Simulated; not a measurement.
# Sr4Si2S8, r2SCAN: a self-consistent calculation at fixed positions

Program: an electronic-structure code (development build), plane waves with its own PAW datasets. The cell is a known structure type with other elements put in, at an estimated volume. It was generated, and needn't be a real material.

## Input

Lengths are in Å, energies in eV and positions fractional. Keys for the starting density, mixing and convergence are left out.

```yaml
crystal:
  lattice:
    - [6.469014, 0.0, 0.0]
    - [0.0, 6.535449, 0.0]
    - [-2.553247, 0.0, 7.724829]
  atoms:
    - { symbol: Sr, position: [0.71526, 0.25, 0.04825] }
    - { symbol: Sr, position: [0.28474, 0.75, 0.95175] }
    - { symbol: Sr, position: [0.77759, 0.25, 0.57195] }
    - { symbol: Sr, position: [0.22241, 0.75, 0.42805] }
    - { symbol: Si, position: [0.2807, 0.25, 0.204] }
    - { symbol: Si, position: [0.7193, 0.75, 0.796] }
    - { symbol: S, position: [0.114, 0.25, 0.9362] }
    - { symbol: S, position: [0.886, 0.75, 0.0638] }
    - { symbol: S, position: [0.0833, 0.25, 0.3663] }
    - { symbol: S, position: [0.9167, 0.75, 0.6337] }
    - { symbol: S, position: [0.4948, 0.999, 0.26449] }
    - { symbol: S, position: [0.5052, 0.499, 0.73551] }
    - { symbol: S, position: [0.5052, 0.001, 0.73551] }
    - { symbol: S, position: [0.4948, 0.501, 0.26449] }
kpoints:
  mp_grid: { grid: [3, 3, 3], shift: [0.0, 0.5, 0.5] }
magnetization:
  spin_polarized: false
scf:
  occupations: { method: gaussian, width: 0.2584 }
  lower_state_search: "off"
hamiltonian:
  pseudopotentials: { kind: paw }
  xc: r2scan
basis:
  ecutwfc: 500
```

## Result

- Free energy: -22770.4860 eV per cell, -1626.4633 eV per atom (its zero depends on the PAW datasets)
- Energy extrapolated to zero smearing: -22770.4860 eV per cell
- Valence electrons: 96
- k-points at the start of the run: 10
- Spin: not polarised

Electrons near each atom are the smooth valence density's integral over a sphere (radii in Å: Sr 1.40, Si 1.40, S 1.32). The spheres may overlap, only waves up to 11 Å⁻¹ are summed, and the values aren't ionic charges.

| Atom | Electrons |
|---|---|
| Sr 1 | 8.04 |
| Sr 2 | 8.04 |
| Sr 3 | 7.99 |
| Sr 4 | 7.99 |
| Si 5 | 4.27 |
| Si 6 | 4.27 |
| S 7 | 5.48 |
| S 8 | 5.48 |
| S 9 | 5.50 |
| S 10 | 5.50 |
| S 11 | 5.54 |
| S 12 | 5.54 |
| S 13 | 5.54 |
| S 14 | 5.54 |

Long-wave Fourier components of the smooth valence density, as its integral over the cell times exp(-iG·r), in electrons:

| h k l | d, Å | Re | Im |
|---|---|---|---|
| 0 0 1 | 7.725 | 3.63 | 0.00 |
| 1 0 0 | 6.142 | -5.66 | 0.00 |
| 1 0 -1 | 5.770 | 6.15 | 0.00 |
| 0 1 1 | 4.989 | -5.85 | 0.00 |
| 0 1 -1 | 4.989 | 5.85 | 0.00 |
| 1 1 0 | 4.476 | 12.0 | 0.00 |
| 1 -1 0 | 4.476 | -12.0 | 0.00 |
| 1 1 -1 | 4.325 | -2.20 | 0.00 |
| 1 -1 -1 | 4.325 | 2.20 | 0.00 |
| 1 0 1 | 4.207 | -9.10 | 0.00 |
| 0 0 2 | 3.862 | 3.84 | 0.00 |
| 1 0 -2 | 3.861 | -3.58 | 0.00 |
| 1 1 1 | 3.538 | -2.55 | 0.00 |
| 1 -1 1 | 3.538 | 2.55 | 0.00 |

This state isn't known to be the ground state.
